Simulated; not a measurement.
# Cm4Si8, PBE: a self-consistent calculation at fixed positions

Program: an electronic-structure code (development build), plane waves with its own PAW datasets. The cell is disordered. It was generated, and needn't be a real material.

## Input

Lengths are in Å, energies in eV and positions fractional. Keys for the starting density, mixing and convergence are left out.

```yaml
crystal:
  lattice:
    - [6.4207, 0.833302, -1.286223]
    - [0.454837, 5.252577, -0.959336]
    - [-0.188164, -0.29229, 7.055624]
  atoms:
    - { symbol: Cm, position: [0.15981, 0.81795, 0.224745] }
    - { symbol: Cm, position: [0.480256, 0.255264, 0.33571] }
    - { symbol: Cm, position: [0.183497, 0.627878, 0.623682] }
    - { symbol: Cm, position: [0.711392, 0.605701, 0.132109] }
    - { symbol: Si, position: [0.924933, 0.281754, 0.402281] }
    - { symbol: Si, position: [0.09778, 0.318249, 0.040145] }
    - { symbol: Si, position: [0.808106, 0.039325, 0.639941] }
    - { symbol: Si, position: [0.47796, 0.883697, 0.559007] }
    - { symbol: Si, position: [0.541349, 0.212399, 0.852938] }
    - { symbol: Si, position: [0.36484, 0.937646, 0.961955] }
    - { symbol: Si, position: [0.150404, 0.162141, 0.702633] }
    - { symbol: Si, position: [0.66567, 0.506886, 0.710385] }
kpoints:
  mp_grid: { grid: [3, 4, 3], shift: [0.0, 0.0, 0.0] }
magnetization:
  spin_polarized: false
scf:
  occupations: { method: fermi_dirac }
  lower_state_search: "off"
hamiltonian:
  pseudopotentials: { kind: paw }
  xc: pbe
basis:
  ecutwfc: 420
```

## Result

- Free energy: -69847.6074 eV per cell, -5820.6340 eV per atom (its zero depends on the PAW datasets)
- Energy extrapolated to zero smearing: -69846.6550 eV per cell
- Valence electrons: 104
- k-points at the start of the run: 19
- Spin: not polarised

Electrons near each atom are the smooth valence density's integral over a sphere (radii in Å: Cm 1.40, Si 1.40). The spheres may overlap, only waves up to 11 Å⁻¹ are summed, and the values aren't ionic charges.

| Atom | Electrons |
|---|---|
| Cm 1 | 15.68 |
| Cm 2 | 15.70 |
| Cm 3 | 15.76 |
| Cm 4 | 15.66 |
| Si 5 | 3.45 |
| Si 6 | 3.45 |
| Si 7 | 3.56 |
| Si 8 | 3.66 |
| Si 9 | 3.56 |
| Si 10 | 3.73 |
| Si 11 | 3.82 |
| Si 12 | 3.48 |

Long-wave Fourier components of the smooth valence density, as its integral over the cell times exp(-iG·r), in electrons:

| h k l | d, Å | Re | Im |
|---|---|---|---|
| 0 0 1 | 6.773 | -7.35 | -19.1 |
| 1 0 0 | 6.299 | -5.88 | -13.3 |
| 0 1 0 | 5.119 | -11.0 | 10.1 |
| 1 0 -1 | 5.099 | -3.56 | 5.67 |
| 0 1 -1 | 4.483 | -1.60 | 7.27 |
| 1 1 0 | 4.433 | 9.44 | 7.80 |
| 1 1 -1 | 4.305 | -2.85 | -17.8 |
| 1 0 1 | 4.244 | 4.66 | 18.2 |
| 0 1 1 | 3.775 | 0.59 | 4.35 |
| 1 -1 0 | 3.631 | -8.06 | -22.0 |
| 0 0 2 | 3.387 | -15.1 | -16.6 |
| 1 1 1 | 3.307 | -8.57 | -20.9 |
| 1 0 -2 | 3.239 | 0.55 | 19.3 |
| 1 -1 1 | 3.228 | -12.4 | -12.2 |

This state isn't known to be the ground state.
